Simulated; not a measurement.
# Tb2N4, r2SCAN +U: a self-consistent calculation at fixed positions

Program: an electronic-structure code (development build), plane waves with its own PAW datasets. The cell is a known structure type with other elements put in, at an estimated volume. It was generated, and needn't be a real material.

## Input

Lengths are in Å, energies in eV and positions fractional. Keys for the starting density, mixing and convergence are left out.

```yaml
crystal:
  lattice:
    - [2.748816, 2.748816, 5.497632]
    - [-2.748816, 2.748816, 0.0]
    - [2.748816, 2.748816, 0.0]
  atoms:
    - { symbol: Tb, position: [0.0, 0.0, 0.0], spin: 6.0 }
    - { symbol: Tb, position: [0.5, 0.5, 0.0], spin: 6.0 }
    - { symbol: "N", position: [0.25, 0.0, 0.25] }
    - { symbol: "N", position: [0.75, 0.5, 0.25] }
    - { symbol: "N", position: [0.25, 0.5, 0.75] }
    - { symbol: "N", position: [0.75, 0.0, 0.75] }
kpoints:
  mp_grid: { grid: [4, 5, 6], shift: [0.0, 0.0, 0.0] }
magnetization:
  spin_polarized: true
scf:
  occupations: { method: fermi_dirac, width: 0.1256 }
hamiltonian:
  pseudopotentials: { kind: paw }
  xc: r2scan
  hubbard:
    projectors: all-electron-ortho-atomic
    sites: [{ species: Tb, l: f, u_eff: 6.51 }]
basis:
  ecutwfc: 500
```

## Result

- Free energy: -21451.8639 eV per cell, -3575.3107 eV per atom (its zero depends on the PAW datasets)
- Energy extrapolated to zero smearing: -21451.8177 eV per cell
- Valence electrons: 58
- k-points at the start of the run: 42
- Spin: collinear
- Total spin moment of the cell: about 6.1 μB

Electrons near each atom are the smooth valence density's integral over a sphere (radii in Å: Tb 1.40, N 1.02). The spheres may overlap, only waves up to 11 Å⁻¹ are summed, and the values aren't ionic charges. The spin moments are the program's own, from other spheres that don't overlap.

| Atom | Electrons | Spin moment, μB |
|---|---|---|
| Tb 1 | 16.91 | 5.88 |
| Tb 2 | 16.91 | 5.88 |
| N 3 | 4.63 | -1.36 |
| N 4 | 4.63 | -1.36 |
| N 5 | 4.63 | -1.36 |
| N 6 | 4.63 | -1.36 |

Long-wave Fourier components of the smooth valence density, as its integral over the cell times exp(-iG·r), in electrons:

| h k l | d, Å | Re | Im |
|---|---|---|---|
| 0 0 1 | 3.174 | 24.0 | 0.00 |
| 1 1 0 | 3.174 | 24.0 | 0.00 |
| 1 -1 0 | 3.174 | 24.0 | 0.00 |
| 2 0 1 | 3.174 | 24.0 | 0.00 |
| 1 1 1 | 2.749 | 8.87 | 0.00 |
| 1 -1 1 | 2.749 | 8.87 | 0.00 |
| 2 0 0 | 2.749 | 8.88 | 0.00 |
| 0 2 0 | 1.944 | 22.2 | 0.00 |
| 1 1 -1 | 1.944 | 22.2 | 0.00 |
| 1 -1 -1 | 1.944 | 22.2 | 0.00 |
| 2 0 2 | 1.944 | 22.3 | 0.00 |
| 3 1 1 | 1.944 | 22.3 | 0.00 |
| 3 -1 1 | 1.944 | 22.3 | 0.00 |
| 2 0 -1 | 1.658 | 11.2 | 0.00 |

This state isn't known to be the ground state. An open f shell has many self-consistent states, and a run often ends in a higher one.
